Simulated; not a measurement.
# KCu2Se2, a composed functional: a self-consistent calculation at fixed positions

Program: an electronic-structure code (development build), plane waves with its own PAW datasets. The cell is strained, with displaced atoms. It was generated, and needn't be a real material.

## Input

Lengths are in Å, energies in eV and positions fractional. Keys for the starting density, mixing and convergence are left out.

```yaml
crystal:
  lattice:
    - [-2.865993, 2.964805, 0.061269]
    - [2.929535, 0.210341, 6.736301]
    - [2.844129, 2.943048, 0.122997]
  atoms:
    - { symbol: K, position: [0.484537, 0.990608, 0.49311], spin: 0.0 }
    - { symbol: Cu, position: [0.23642, 0.479043, 0.271918], spin: 1.0 }
    - { symbol: Cu, position: [0.756959, 0.492885, 0.760452], spin: 1.0 }
    - { symbol: Se, position: [0.154907, 0.291667, 0.800209], spin: 0.0 }
    - { symbol: Se, position: [0.866182, 0.724663, 0.151618], spin: 0.0 }
kpoints:
  mp_grid: { grid: [3, 2, 3], shift: [0, 0, 0] }
magnetization:
  spin_polarized: true
scf:
  occupations: { method: fermi_dirac, width: 0.0118 }
hamiltonian:
  pseudopotentials: { kind: paw }
  xc: { preset: r2scan0, exx: 0.355 }
basis:
  ecutwfc: 500
```

## Result

The hybrid ran on the mesh above. Its free energy and density were then corrected to a 5×3×5 mesh, by adding the change that an r2SCAN run showed between the two meshes.

- Free energy: -25755.7628 eV per cell, -5151.1526 eV per atom (its zero depends on the PAW datasets)
- Valence electrons: 79
- k-points at the start of the run: 10
- Spin: collinear
- Total spin moment of the cell: about 0.1 μB

Electrons near each atom are the smooth valence density's integral over a sphere (radii in Å: K 1.40, Cu 1.40, Se 1.40). The spheres may overlap, only waves up to 11 Å⁻¹ are summed, and the values aren't ionic charges. The spin moments are the program's own, from other spheres that don't overlap.

| Atom | Electrons | Spin moment, μB |
|---|---|---|
| K 1 | 7.79 | 0.00 |
| Cu 2 | 18.70 | 0.13 |
| Cu 3 | 18.48 | 0.11 |
| Se 4 | 15.26 | 0.12 |
| Se 5 | 15.04 | 0.16 |

Long-wave Fourier components of the smooth valence density, as its integral over the cell times exp(-iG·r), in electrons:

| h k l | d, Å | Re | Im |
|---|---|---|---|
| 0 1 0 | 6.694 | -34.0 | -2.35 |
| 0 1 1 | 3.974 | 13.3 | 1.35 |
| 1 0 0 | 3.970 | 11.6 | -1.58 |
| 1 -1 0 | 3.906 | 9.40 | -0.45 |
| 0 0 1 | 3.843 | 3.91 | 1.54 |
| 0 2 0 | 3.347 | 14.3 | 8.21 |
| 0 2 1 | 3.108 | -20.9 | -1.57 |
| 1 1 0 | 3.071 | -28.0 | 1.16 |
| 1 -2 0 | 2.985 | -24.8 | -0.48 |
| 1 0 1 | 2.949 | -2.96 | 4.87 |
| 0 1 -1 | 2.926 | -22.8 | 4.54 |
| 1 -1 -1 | 2.854 | -3.53 | -4.43 |
| 1 1 1 | 2.765 | 32.4 | 1.09 |
| 1 -2 -1 | 2.647 | 32.4 | -1.79 |

This state isn't known to be the ground state.
